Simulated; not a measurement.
# F2Sr2Se2Co2, revPBE +U with spin-orbit coupling: a self-consistent calculation at fixed positions

Program: an electronic-structure code (development build), plane waves with its own PAW datasets. The cell is a known structure type with other elements put in, at an estimated volume. It was generated, and needn't be a real material.

## Input

Lengths are in Å, energies in eV and positions fractional. Keys for the starting density, mixing and convergence are left out.

```yaml
crystal:
  lattice:
    - [4.019044, 0.0, 0.0]
    - [0.0, 4.019044, 0.0]
    - [0.0, 0.0, 8.746341]
  atoms:
    - { symbol: F, position: [0.25, 0.75, 0.5] }
    - { symbol: F, position: [0.75, 0.25, 0.5] }
    - { symbol: Sr, position: [0.25, 0.25, 0.1601] }
    - { symbol: Sr, position: [0.75, 0.75, 0.8399] }
    - { symbol: Se, position: [0.25, 0.25, 0.6708] }
    - { symbol: Se, position: [0.75, 0.75, 0.3292] }
    - { symbol: Co, position: [0.25, 0.75, 0.0], spin: 3, spin_axis: [0.20635, 0.96802, -0.14266] }
    - { symbol: Co, position: [0.75, 0.25, 0.0], spin: 3, spin_axis: [0.89746, 0.39514, -0.19602] }
kpoints:
  mp_grid: { grid: [5, 5, 2], shift: [0.5, 0.5, 0.0] }
magnetization:
  noncollinear: true
  spin_orbit: true
scf:
  occupations: { method: fermi_dirac }
hamiltonian:
  pseudopotentials: { kind: paw_fr }
  xc: revpbe
  hubbard:
    projectors: all-electron-ortho-atomic
    sites: [{ species: Co, l: d, u_eff: 2.4 }]
basis:
  ecutwfc: 420
```

## Result

- Free energy: -29914.2158 eV per cell, -3739.2770 eV per atom (its zero depends on the PAW datasets)
- Energy extrapolated to zero smearing: -29914.1162 eV per cell
- Valence electrons: 100
- k-points at the start of the run: 50
- Spin: spinor wavefunctions
- Total spin moment of the cell: about (1.9, 2.3, -0.4) μB

Electrons near each atom are the smooth valence density's integral over a sphere (radii in Å: F 0.96, Sr 1.40, Se 1.40, Co 1.39). The spheres may overlap, only waves up to 11 Å⁻¹ are summed, and the values aren't ionic charges. The spin moments are the program's own, under a smooth weight round each atom that overlaps its neighbours', so an atom can show some of a neighbour's spin and they needn't add up to the total.

| Atom | Electrons | Spin moment (x, y, z), μB |
|---|---|---|
| F 1 | 6.58 | 0.11, 0.14, -0.03 |
| F 2 | 6.58 | 0.11, 0.14, -0.03 |
| Sr 3 | 8.49 | 0.00, 0.00, 0.00 |
| Sr 4 | 8.49 | 0.01, 0.01, 0.00 |
| Se 5 | 14.62 | 0.18, 0.22, -0.04 |
| Se 6 | 14.62 | 0.19, 0.24, -0.04 |
| Co 7 | 16.69 | 0.00, 1.06, -0.09 |
| Co 8 | 16.69 | 1.03, 0.20, -0.15 |

Eigenvalues of the Hubbard occupation matrices (spin and orbital together):

- Co 7 3d: 0.10 0.72 0.89 0.90 0.91 0.94 0.94 0.97 0.97 0.98
- Co 8 3d: 0.10 0.72 0.89 0.91 0.91 0.94 0.94 0.97 0.97 0.98

Long-wave Fourier components of the smooth valence density, as its integral over the cell times exp(-iG·r), in electrons:

| h k l | d, Å | Re | Im |
|---|---|---|---|
| 0 0 1 | 8.746 | 14.1 | 0.00 |
| 0 0 2 | 4.373 | 21.9 | 0.00 |
| 0 1 1 | 3.652 | 11.7 | 0.00 |
| 0 1 -1 | 3.652 | -11.7 | 0.00 |
| 1 0 1 | 3.652 | 11.7 | 0.00 |
| 1 0 -1 | 3.652 | -11.7 | 0.00 |
| 0 1 2 | 2.959 | -26.1 | 0.00 |
| 0 1 -2 | 2.959 | 26.1 | 0.00 |
| 1 0 2 | 2.959 | -26.1 | 0.00 |
| 1 0 -2 | 2.959 | 26.1 | 0.00 |
| 0 0 3 | 2.915 | 26.4 | 0.00 |
| 1 1 0 | 2.842 | 5.67 | 0.00 |
| 1 -1 0 | 2.842 | -5.93 | 0.00 |
| 1 1 1 | 2.703 | 18.6 | 0.00 |

This state isn't known to be the ground state.
